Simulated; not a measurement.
# Ba2Ti2O6, r2SCAN +U: a self-consistent calculation at fixed positions

Program: an electronic-structure code (development build), plane waves with its own PAW datasets. The cell matches entry 9014074 of the Crystallography Open Database, at 1.016 times its volume per atom.

## Input

Lengths are in Å, energies in eV and positions fractional. Keys for the starting density, mixing and convergence are left out.

```yaml
crystal:
  lattice:
    - [4.03540812, 4.02521513, 0.0]
    - [4.01504225, -4.02521513, 0.0]
    - [0.01018294, 0.01016283, 4.02519503]
  atoms:
    - { symbol: Ba, position: [0.0, 0.0, 0.0] }
    - { symbol: Ba, position: [0.5, 0.5, 0.0] }
    - { symbol: Ti, position: [0.487, 0.0, 0.487] }
    - { symbol: Ti, position: [0.987, 0.5, 0.487] }
    - { symbol: O, position: [0.0092, 0.5, 0.0189] }
    - { symbol: O, position: [0.5092, 0.0, 0.0189] }
    - { symbol: O, position: [0.26405, 0.75485, 0.5092] }
    - { symbol: O, position: [0.76405, 0.25485, 0.5092] }
    - { symbol: O, position: [0.26405, 0.24515, 0.5092] }
    - { symbol: O, position: [0.76405, 0.74515, 0.5092] }
kpoints:
  mp_grid: { grid: [3, 3, 5], shift: [0.0, 0.5, 0.5] }
magnetization:
  spin_polarized: false
scf:
  occupations: { method: fermi_dirac, width: 0.0205 }
hamiltonian:
  pseudopotentials: { kind: paw }
  xc: r2scan
  hubbard:
    projectors: all-electron-ortho-atomic
    sites: [{ species: Ti, l: d, u: 5.82, j: 0.75 }]
basis:
  ecutwfc: 500
```

## Result

- Free energy: -20359.0964 eV per cell, -2035.9096 eV per atom (its zero depends on the PAW datasets)
- Energy extrapolated to zero smearing: -20359.0964 eV per cell
- Valence electrons: 80
- k-points at the start of the run: 16
- Spin: not polarised

Electrons near each atom are the smooth valence density's integral over a sphere (radii in Å: Ba 1.40, Ti 1.40, O 0.95). The spheres may overlap, only waves up to 11 Å⁻¹ are summed, and the values aren't ionic charges.

| Atom | Electrons |
|---|---|
| Ba 1 | 7.44 |
| Ba 2 | 7.44 |
| Ti 3 | 11.66 |
| Ti 4 | 11.66 |
| O 5 | 5.77 |
| O 6 | 5.77 |
| O 7 | 5.77 |
| O 8 | 5.77 |
| O 9 | 5.77 |
| O 10 | 5.77 |

Eigenvalues of the Hubbard occupation matrices (for one spin):

- Ti 3 3d: 0.16 0.16 0.16 0.28 0.28
- Ti 4 3d: 0.16 0.16 0.16 0.28 0.28

Long-wave Fourier components of the smooth valence density, as its integral over the cell times exp(-iG·r), in electrons:

| h k l | d, Å | Re | Im |
|---|---|---|---|
| 1 1 0 | 4.025 | -16.9 | -1.47 |
| 1 -1 0 | 4.025 | -16.9 | -1.47 |
| 0 0 1 | 4.025 | -16.9 | -1.47 |
| 2 0 0 | 2.850 | 10.9 | 4.39 |
| 1 1 1 | 2.850 | 10.9 | 4.39 |
| 1 -1 1 | 2.850 | 10.9 | 4.39 |
| 0 2 0 | 2.843 | 10.9 | 0.00 |
| 1 1 -1 | 2.843 | 10.9 | 0.00 |
| 1 -1 -1 | 2.843 | 10.9 | 0.00 |
| 2 0 1 | 2.330 | 14.3 | -8.04 |
| 0 2 1 | 2.322 | 14.5 | -2.69 |
| 0 2 -1 | 2.322 | 14.5 | 2.69 |
| 2 0 -1 | 2.322 | 14.5 | -2.69 |
| 2 2 0 | 2.013 | 29.6 | -1.39 |

This state isn't known to be the ground state.
